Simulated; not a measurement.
# Ba2Cu4O4, a composed functional: a self-consistent calculation at fixed positions

Program: an electronic-structure code (development build), plane waves with its own PAW datasets. The cell matches entry 2002215 of the Crystallography Open Database, at 1.024 times its volume per atom.

## Input

Lengths are in Å, energies in eV and positions fractional. Keys for the starting density, mixing and convergence are left out.

```yaml
crystal:
  lattice:
    - [0.0, 5.767547, 0.0]
    - [5.767547, 0.0, 0.0]
    - [2.883774, 2.883774, -5.072055]
  atoms:
    - { symbol: Ba, position: [0.875, 0.125, 0.75] }
    - { symbol: Ba, position: [0.125, 0.875, 0.25] }
    - { symbol: Cu, position: [0.5, 0.5, 0.0] }
    - { symbol: Cu, position: [0.5, 0.0, 0.5] }
    - { symbol: Cu, position: [0.0, 0.5, 0.0] }
    - { symbol: Cu, position: [0.5, 0.5, 0.5] }
    - { symbol: O, position: [0.385, 0.135, 0.73] }
    - { symbol: O, position: [0.135, 0.385, 0.23] }
    - { symbol: O, position: [0.615, 0.865, 0.27] }
    - { symbol: O, position: [0.865, 0.615, 0.77] }
kpoints:
  mp_grid: { grid: [4, 4, 4], shift: [0.0, 0.0, 0.0] }
magnetization:
  spin_polarized: false
scf:
  occupations: { method: fermi_dirac }
  lower_state_search: "off"
hamiltonian:
  pseudopotentials: { kind: paw }
  xc: { exchange: slater, correlation: lyp }
basis:
  ecutwfc: 420
```

## Result

- Free energy: -39713.7068 eV per cell, -3971.3707 eV per atom (its zero depends on the PAW datasets)
- Energy extrapolated to zero smearing: -39713.7067 eV per cell
- Valence electrons: 120
- k-points at the start of the run: 13
- Spin: not polarised

Electrons near each atom are the smooth valence density's integral over a sphere (radii in Å: Ba 1.40, Cu 1.40, O 0.95). The spheres may overlap, only waves up to 11 Å⁻¹ are summed, and the values aren't ionic charges.

| Atom | Electrons |
|---|---|
| Ba 1 | 7.37 |
| Ba 2 | 7.37 |
| Cu 3 | 19.01 |
| Cu 4 | 19.01 |
| Cu 5 | 19.01 |
| Cu 6 | 19.01 |
| O 7 | 5.61 |
| O 8 | 5.61 |
| O 9 | 5.61 |
| O 10 | 5.61 |

Long-wave Fourier components of the smooth valence density, as its integral over the cell times exp(-iG·r), in electrons:

| h k l | d, Å | Re | Im |
|---|---|---|---|
| 0 1 0 | 5.014 | -25.9 | 0.00 |
| 0 1 1 | 5.014 | -25.9 | 0.00 |
| 1 0 0 | 5.014 | -25.9 | 0.00 |
| 1 0 1 | 5.014 | 25.9 | 0.00 |
| 1 -1 1 | 3.178 | 10.7 | 0.00 |
| 1 -1 -1 | 3.178 | -10.7 | 0.00 |
| 1 1 0 | 3.178 | -10.7 | 0.00 |
| 1 1 2 | 3.178 | 10.7 | 0.00 |
| 0 1 2 | 2.917 | -35.4 | 0.00 |
| 0 1 -1 | 2.917 | -35.4 | 0.00 |
| 1 0 2 | 2.917 | -35.4 | 0.00 |
| 1 0 -1 | 2.917 | 35.4 | 0.00 |
| 0 2 1 | 2.884 | 23.7 | 0.00 |
| 2 0 1 | 2.884 | -23.7 | 0.00 |

This state isn't known to be the ground state.
